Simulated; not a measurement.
# YRh2Ge2, a composed functional: a self-consistent calculation at fixed positions

Program: an electronic-structure code (development build), plane waves with its own PAW datasets. The cell is a known structure type with other elements put in, at an estimated volume. It was generated, and needn't be a real material.

## Input

Lengths are in Å, energies in eV and positions fractional. Keys for the starting density, mixing and convergence are left out.

```yaml
crystal:
  lattice:
    - [0.0, 4.210533, 0.0]
    - [4.210533, 0.0, 0.0]
    - [2.105267, 2.105267, -4.933433]
  atoms:
    - { symbol: "Y", position: [0.0, 0.0, 0.0] }
    - { symbol: Rh, position: [0.75, 0.25, 0.5] }
    - { symbol: Rh, position: [0.25, 0.75, 0.5] }
    - { symbol: Ge, position: [0.375, 0.375, 0.25] }
    - { symbol: Ge, position: [0.625, 0.625, 0.75] }
kpoints:
  mp_grid: { grid: [3, 3, 2], shift: [0, 0, 0] }
magnetization:
  spin_polarized: false
scf:
  occupations: { method: fermi_dirac, width: 0.1029 }
hamiltonian:
  pseudopotentials: { kind: paw }
  xc:
    exchange: pbe
    correlation: pbe
    exx: { coeff: 0.165, omega: 0.323 }
basis:
  ecutwfc: 420
```

## Result

The hybrid ran on the mesh above. Its free energy and density were then corrected to a 5×5×4 mesh, by adding the change that a PBE run showed between the two meshes.

- Free energy: -25254.5225 eV per cell, -5050.9045 eV per atom (its zero depends on the PAW datasets)
- Valence electrons: 73
- k-points at the start of the run: 8
- Spin: not polarised

Electrons near each atom are the smooth valence density's integral over a sphere (radii in Å: Y 1.40, Rh 1.40, Ge 1.40). The spheres may overlap, only waves up to 11 Å⁻¹ are summed, and the values aren't ionic charges.

| Atom | Electrons |
|---|---|
| Y 1 | 8.73 |
| Rh 2 | 16.56 |
| Rh 3 | 16.56 |
| Ge 4 | 13.44 |
| Ge 5 | 13.44 |

Long-wave Fourier components of the smooth valence density, as its integral over the cell times exp(-iG·r), in electrons:

| h k l | d, Å | Re | Im |
|---|---|---|---|
| 0 0 1 | 4.933 | -20.5 | 0.00 |
| 0 1 0 | 3.873 | -8.83 | 0.00 |
| 0 1 1 | 3.873 | -8.82 | 0.00 |
| 1 0 0 | 3.873 | -8.83 | 0.00 |
| 1 0 1 | 3.873 | -8.82 | 0.00 |
| 1 -1 0 | 2.977 | 2.97 | 0.00 |
| 1 1 1 | 2.977 | 2.98 | 0.00 |
| 0 1 2 | 2.592 | 16.8 | 0.00 |
| 0 1 -1 | 2.592 | 16.8 | 0.00 |
| 1 0 -1 | 2.592 | 16.8 | 0.00 |
| 1 0 2 | 2.592 | 16.8 | 0.00 |
| 1 -1 -1 | 2.549 | 22.5 | 0.00 |
| 1 1 0 | 2.549 | 22.5 | 0.00 |
| 1 1 2 | 2.549 | 22.5 | 0.00 |

This state isn't known to be the ground state.
